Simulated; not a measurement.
# LuCu5, a composed functional +U: a self-consistent calculation at fixed positions

Program: an electronic-structure code (development build), plane waves with its own PAW datasets. The cell is a known structure type with other elements put in, at an estimated volume. It was generated, and needn't be a real material.

## Input

Lengths are in Å, energies in eV and positions fractional. Keys for the starting density, mixing and convergence are left out.

```yaml
crystal:
  lattice:
    - [0.0, 3.485493, 3.485493]
    - [3.485493, 0.0, 3.485493]
    - [3.485493, 3.485493, 0.0]
  atoms:
    - { symbol: Lu, position: [0.0, 0.0, 0.0] }
    - { symbol: Cu, position: [0.25, 0.25, 0.25] }
    - { symbol: Cu, position: [0.625, 0.625, 0.625] }
    - { symbol: Cu, position: [0.125, 0.625, 0.625] }
    - { symbol: Cu, position: [0.625, 0.625, 0.125] }
    - { symbol: Cu, position: [0.625, 0.125, 0.625] }
kpoints:
  mp_grid: { grid: [5, 5, 5], shift: [0.0, 0.0, 0.0] }
magnetization:
  spin_polarized: false
scf:
  occupations: { method: fermi_dirac }
  lower_state_search: "off"
hamiltonian:
  pseudopotentials: { kind: paw }
  xc: { exchange: slater, correlation: lyp }
  hubbard:
    projectors: all-electron-ortho-atomic
    sites: [{ species: Cu, l: d, u_eff: 5.61 }]
basis:
  ecutwfc: 420
```

## Result

- Free energy: -47018.0699 eV per cell, -7836.3450 eV per atom (its zero depends on the PAW datasets)
- Energy extrapolated to zero smearing: -47017.9872 eV per cell
- Valence electrons: 120
- k-points at the start of the run: 10
- Spin: not polarised

Electrons near each atom are the smooth valence density's integral over a sphere (radii in Å: Lu 1.40, Cu 1.40). The spheres may overlap, only waves up to 11 Å⁻¹ are summed, and the values aren't ionic charges.

| Atom | Electrons |
|---|---|
| Lu 1 | 22.73 |
| Cu 2 | 18.26 |
| Cu 3 | 18.87 |
| Cu 4 | 18.87 |
| Cu 5 | 18.87 |
| Cu 6 | 18.87 |

Eigenvalues of the Hubbard occupation matrices (for one spin):

- Cu 2 3d: 0.98 0.98 0.98 0.98 0.98
- Cu 3 3d: 0.98 0.98 0.98 0.98 0.98
- Cu 4 3d: 0.98 0.98 0.98 0.98 0.98
- Cu 5 3d: 0.98 0.98 0.98 0.98 0.98
- Cu 6 3d: 0.98 0.98 0.98 0.98 0.98

Long-wave Fourier components of the smooth valence density, as its integral over the cell times exp(-iG·r), in electrons:

| h k l | d, Å | Re | Im |
|---|---|---|---|
| 0 0 1 | 4.025 | -3.22 | 6.73 |
| 0 1 0 | 4.025 | -3.22 | 6.73 |
| 1 0 0 | 4.025 | -3.22 | 6.73 |
| 1 1 1 | 4.025 | -3.22 | -6.73 |
| 0 1 1 | 3.486 | 3.02 | 0.00 |
| 1 0 1 | 3.486 | 3.02 | 0.00 |
| 1 1 0 | 3.486 | 3.02 | 0.00 |
| 0 1 -1 | 2.465 | 28.2 | 0.00 |
| 1 0 -1 | 2.465 | 28.2 | 0.00 |
| 1 1 2 | 2.465 | 28.2 | 0.00 |
| 1 -1 0 | 2.465 | 28.2 | 0.00 |
| 1 2 1 | 2.465 | 28.2 | 0.00 |
| 2 1 1 | 2.465 | 28.2 | 0.00 |
| 0 1 2 | 2.102 | 29.9 | 28.5 |

This state isn't known to be the ground state.
